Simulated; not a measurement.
# S4GeHgCu2, PBE +U: a self-consistent calculation at fixed positions

Program: an electronic-structure code (development build), plane waves with its own PAW datasets. The cell is strained, with displaced atoms. It was generated, and needn't be a real material.

## Input

Lengths are in Å, energies in eV and positions fractional. Keys for the starting density, mixing and convergence are left out.

```yaml
crystal:
  lattice:
    - [-0.102731, 5.454094, -0.126339]
    - [5.322542, -0.102731, 0.032276]
    - [2.578901, 2.797044, -5.309004]
  atoms:
    - { symbol: S, position: [0.40254, 0.394045, 0.743614] }
    - { symbol: S, position: [0.586187, 0.143117, 0.259075] }
    - { symbol: S, position: [0.888595, 0.879898, 0.714887] }
    - { symbol: S, position: [0.120367, 0.599775, 0.269746] }
    - { symbol: Ge, position: [0.496095, 0.52043, 0.996542] }
    - { symbol: Hg, position: [0.015152, 0.983951, 0.002491] }
    - { symbol: Cu, position: [0.748938, 0.222627, 0.507483] }
    - { symbol: Cu, position: [0.243458, 0.749675, 0.512923] }
kpoints:
  mp_grid: { grid: [4, 4, 4], shift: [0.0, 0.0, 0.0] }
magnetization:
  spin_polarized: true
scf:
  occupations: { method: fermi_dirac }
hamiltonian:
  pseudopotentials: { kind: paw }
  xc: pbe
  hubbard:
    projectors: all-electron-ortho-atomic
    sites:
      - { species: Cu, l: d, u_eff: 1.44 }
      - { species: S, l: p, u_eff: 0.0 }
    v: [{ species: [Cu, S], l: [d, p], v: 0.42, r_cut: 2.553 }]
basis:
  ecutwfc: 420
```

## Result

- Free energy: -34968.5219 eV per cell, -4371.0652 eV per atom (its zero depends on the PAW datasets)
- Energy extrapolated to zero smearing: -34968.5179 eV per cell
- Valence electrons: 96
- k-points at the start of the run: 36
- Spin: collinear, with every site's spin moment under 0.01 μB

Electrons near each atom are the smooth valence density's integral over a sphere (radii in Å: S 1.32, Ge 1.40, Hg 1.40, Cu 1.40). The spheres may overlap, only waves up to 11 Å⁻¹ are summed, and the values aren't ionic charges.

| Atom | Electrons |
|---|---|
| S 1 | 5.50 |
| S 2 | 5.45 |
| S 3 | 5.60 |
| S 4 | 5.52 |
| Ge 5 | 13.27 |
| Hg 6 | 18.77 |
| Cu 7 | 18.89 |
| Cu 8 | 18.96 |

Long-wave Fourier components of the smooth valence density, as its integral over the cell times exp(-iG·r), in electrons:

| h k l | d, Å | Re | Im |
|---|---|---|---|
| 0 0 1 | 5.258 | -7.56 | 2.11 |
| 1 0 1 | 4.930 | 2.87 | -2.35 |
| 0 1 0 | 4.767 | 6.44 | 2.78 |
| 1 0 0 | 4.748 | 4.32 | -2.23 |
| 0 1 1 | 4.726 | -0.20 | 2.31 |
| 1 -1 0 | 3.880 | -6.46 | -0.44 |
| 1 1 1 | 3.736 | -6.40 | -1.49 |
| 1 -1 1 | 3.184 | 51.5 | 6.47 |
| 1 1 2 | 3.080 | 51.9 | -12.1 |
| 1 -1 -1 | 3.063 | 51.4 | -11.5 |
| 1 1 0 | 3.011 | 51.3 | 12.6 |
| 1 0 2 | 3.011 | 4.01 | -2.28 |
| 0 1 -1 | 2.941 | 1.42 | 1.89 |
| 0 1 2 | 2.913 | 7.46 | 1.08 |

This state isn't known to be the ground state.
